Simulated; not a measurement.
# O8K4As4, r2SCAN: a self-consistent calculation at fixed positions

Program: an electronic-structure code (development build), plane waves with its own PAW datasets. The cell is a slab in vacuum. It was generated, and needn't be a real material.

## Input

Lengths are in Å, energies in eV and positions fractional. Keys for the starting density, mixing and convergence are left out.

```yaml
crystal:
  lattice:
    - [7.477098, 0.0, 0.0]
    - [-0.187995, -7.222987, 0.0]
    - [0.0, 0.0, 21.13385912]
  atoms:
    - { symbol: O, position: [0.066236, 0.287952, 0.4058371] }
    - { symbol: O, position: [0.926354, 0.716528, 0.53397036] }
    - { symbol: O, position: [0.428776, 0.278369, 0.53037235] }
    - { symbol: O, position: [0.577311, 0.704765, 0.4021982] }
    - { symbol: K, position: [0.400041, 0.37452, 0.40767205] }
    - { symbol: K, position: [0.577709, 0.638527, 0.53810689] }
    - { symbol: K, position: [0.081218, 0.362543, 0.53600733] }
    - { symbol: K, position: [0.91913, 0.658857, 0.40578505] }
    - { symbol: O, position: [0.725747, 0.281583, 0.59780181] }
    - { symbol: O, position: [0.237318, 0.727736, 0.46663324] }
    - { symbol: O, position: [0.248886, 0.745973, 0.59488919] }
    - { symbol: O, position: [0.767703, 0.248247, 0.46400445] }
    - { symbol: As, position: [0.885161, 0.15784, 0.40486479] }
    - { symbol: As, position: [0.126935, 0.840636, 0.53407757] }
    - { symbol: As, position: [0.604123, 0.135322, 0.53458324] }
    - { symbol: As, position: [0.370858, 0.863785, 0.40491126] }
kpoints:
  mp_grid: { grid: [3, 3, 1], shift: [0.5, 0.5, 0.0] }
magnetization:
  spin_polarized: false
scf:
  occupations: { method: fermi_dirac }
  lower_state_search: "off"
hamiltonian:
  pseudopotentials: { kind: paw }
  xc: r2scan
efield:
  axis: 3
  dipole_correction: true
basis:
  ecutwfc: 500
```

## Result

- Free energy: -30174.5979 eV per cell, -1885.9124 eV per atom (its zero depends on the PAW datasets)
- Energy extrapolated to zero smearing: -30174.4583 eV per cell
- Valence electrons: 144
- k-points at the start of the run: 5
- Spin: not polarised

Electrons near each atom are the smooth valence density's integral over a sphere (radii in Å: O 0.95, K 1.40, As 1.40). The spheres may overlap, only waves up to 11 Å⁻¹ are summed, and the values aren't ionic charges.

| Atom | Electrons |
|---|---|
| O 1 | 5.80 |
| O 2 | 5.70 |
| O 3 | 5.73 |
| O 4 | 5.53 |
| K 5 | 7.85 |
| K 6 | 7.83 |
| K 7 | 7.82 |
| K 8 | 7.85 |
| O 9 | 5.46 |
| O 10 | 5.72 |
| O 11 | 5.62 |
| O 12 | 5.79 |
| As 13 | 15.53 |
| As 14 | 15.39 |
| As 15 | 14.72 |
| As 16 | 14.08 |

Long-wave Fourier components of the smooth valence density, as its integral over the cell times exp(-iG·r), in electrons:

| h k l | d, Å | Re | Im |
|---|---|---|---|
| 0 0 1 | 21.134 | -128 | -15.9 |
| 0 0 2 | 10.567 | 88.1 | 22.8 |
| 1 0 0 | 7.475 | 0.26 | -2.96 |
| 0 1 0 | 7.223 | 5.62 | 1.34 |
| 1 0 1 | 7.047 | -0.65 | 1.04 |
| 1 0 -1 | 7.047 | 0.23 | 4.60 |
| 0 0 3 | 7.045 | -37.8 | -16.0 |
| 0 1 1 | 6.835 | -5.41 | -3.28 |
| 0 1 -1 | 6.835 | -4.72 | 0.91 |
| 1 0 2 | 6.102 | 0.68 | 0.63 |
| 1 0 -2 | 6.102 | -0.53 | -5.48 |
| 0 1 2 | 5.963 | 4.58 | 3.84 |
| 0 1 -2 | 5.963 | 2.71 | -2.19 |
| 0 0 4 | 5.284 | -5.43 | -2.57 |

This state isn't known to be the ground state.
